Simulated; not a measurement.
# Cr4Si4, PBE: a self-consistent calculation at fixed positions

Program: an electronic-structure code (development build), plane waves with its own PAW datasets. The cell is disordered. It was generated, and needn't be a real material.

## Input

Lengths are in Å, energies in eV and positions fractional. Keys for the starting density, mixing and convergence are left out.

```yaml
crystal:
  lattice:
    - [4.122376, 0.081355, -0.434121]
    - [0.013074, 4.790062, -0.724872]
    - [0.236314, -0.154708, 5.147447]
  atoms:
    - { symbol: Cr, position: [0.691374, 0.172595, 0.002818] }
    - { symbol: Cr, position: [0.008516, 0.7396, 0.885965] }
    - { symbol: Cr, position: [0.319201, 0.847821, 0.513045] }
    - { symbol: Cr, position: [0.203311, 0.408784, 0.188271] }
    - { symbol: Si, position: [0.50597, 0.531195, 0.787614] }
    - { symbol: Si, position: [0.803152, 0.017031, 0.403068] }
    - { symbol: Si, position: [0.780084, 0.557893, 0.452363] }
    - { symbol: Si, position: [0.086582, 0.264146, 0.725664] }
kpoints:
  mp_grid: { grid: [4, 4, 4], shift: [0.5, 0.0, 0.5] }
magnetization:
  spin_polarized: false
scf:
  occupations: { method: fermi_dirac }
  lower_state_search: "off"
hamiltonian:
  pseudopotentials: { kind: paw }
  xc: pbe
basis:
  ecutwfc: 420
```

## Result

- Free energy: -16049.5089 eV per cell, -2006.1886 eV per atom (its zero depends on the PAW datasets)
- Energy extrapolated to zero smearing: -16049.3745 eV per cell
- Valence electrons: 72
- k-points at the start of the run: 32
- Spin: not polarised

Electrons near each atom are the smooth valence density's integral over a sphere (radii in Å: Cr 1.40, Si 1.40). The spheres may overlap, only waves up to 11 Å⁻¹ are summed, and the values aren't ionic charges.

| Atom | Electrons |
|---|---|
| Cr 1 | 13.90 |
| Cr 2 | 13.97 |
| Cr 3 | 14.09 |
| Cr 4 | 13.79 |
| Si 5 | 4.35 |
| Si 6 | 4.07 |
| Si 7 | 4.30 |
| Si 8 | 4.43 |

Long-wave Fourier components of the smooth valence density, as the integral over the cell of the density times exp(-iG·r), in electrons:

| h k l | d, Å | Re | Im |
|---|---|---|---|
| 0 0 1 | 5.065 | 9.24 | 0.41 |
| 0 1 0 | 4.765 | -0.86 | 3.31 |
| 1 0 0 | 4.137 | 6.47 | -8.02 |
| 0 1 -1 | 3.825 | 6.38 | -18.5 |
| 1 0 -1 | 3.292 | 13.8 | 8.97 |
| 0 1 1 | 3.199 | -16.0 | -5.69 |
| 1 1 0 | 3.167 | 4.13 | 13.7 |
| 1 0 1 | 3.123 | 2.27 | 15.0 |
| 1 -1 0 | 3.082 | -15.4 | 0.44 |
| 1 1 -1 | 2.901 | -2.34 | 17.3 |
| 1 -1 1 | 2.725 | 13.0 | -3.15 |
| 1 -1 -1 | 2.550 | -12.7 | 1.82 |
| 0 0 2 | 2.532 | 11.3 | 1.63 |
| 1 1 1 | 2.512 | 0.10 | 27.8 |

This state isn't known to be the ground state. Spin polarisation was switched off, and a magnetic state may lie much lower.
